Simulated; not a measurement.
# MgSnNi, r2SCAN: a self-consistent calculation at fixed positions

Program: an electronic-structure code (development build), plane waves with its own PAW datasets. The cell is a known structure type with other elements put in, then strained and with its atoms displaced. It was generated, and needn't be a real material.

## Input

Lengths are in Å, energies in eV and positions fractional. Keys for the starting density, mixing and convergence are left out.

```yaml
crystal:
  lattice:
    - [0.100007, 3.117689, 3.0632]
    - [3.090198, 0.153368, 3.009839]
    - [3.294124, 3.268253, -0.050558]
  atoms:
    - { symbol: Mg, position: [0.964202, 0.007279, 0.03922] }
    - { symbol: Sn, position: [0.207221, 0.265447, 0.273232] }
    - { symbol: Ni, position: [0.471772, 0.468794, 0.520333] }
kpoints:
  mp_grid: { grid: [5, 5, 5], shift: [0.0, 0.0, 0.0] }
magnetization:
  spin_polarized: false
scf:
  occupations: { method: gaussian, width: 0.0499 }
  lower_state_search: "off"
hamiltonian:
  pseudopotentials: { kind: paw }
  xc: r2scan
basis:
  ecutwfc: 500
```

## Result

- Free energy: -13809.7390 eV per cell, -4603.2463 eV per atom (its zero depends on the PAW datasets)
- Energy extrapolated to zero smearing: -13809.7384 eV per cell
- Valence electrons: 42
- k-points at the start of the run: 63
- Spin: not polarised

Electrons near each atom are the smooth valence density's integral over a sphere (radii in Å: Mg 1.40, Sn 1.40, Ni 1.38). The spheres may overlap, only waves up to 11 Å⁻¹ are summed, and the values aren't ionic charges.

| Atom | Electrons |
|---|---|
| Mg 1 | 9.09 |
| Sn 2 | 12.54 |
| Ni 3 | 17.46 |

Long-wave Fourier components of the smooth valence density, as its integral over the cell times exp(-iG·r), in electrons:

| h k l | d, Å | Re | Im |
|---|---|---|---|
| 0 0 1 | 3.738 | -8.71 | -9.55 |
| 1 1 1 | 3.658 | -6.97 | 5.35 |
| 1 0 0 | 3.509 | -4.58 | -9.76 |
| 0 1 0 | 3.429 | -7.62 | -12.2 |
| 0 1 1 | 3.130 | 12.5 | 0.94 |
| 1 0 1 | 3.105 | 12.6 | -0.51 |
| 1 1 0 | 3.061 | 11.6 | 4.88 |
| 1 1 2 | 2.320 | 23.8 | -1.28 |
| 1 0 -1 | 2.226 | 21.8 | 8.58 |
| 2 1 1 | 2.183 | 21.8 | 7.24 |
| 0 1 -1 | 2.176 | 22.4 | 5.04 |
| 1 2 1 | 2.152 | 21.7 | 3.66 |
| 1 -1 0 | 2.105 | 21.8 | 3.36 |
| 0 1 2 | 1.953 | -3.51 | 2.29 |

This state isn't known to be the ground state.
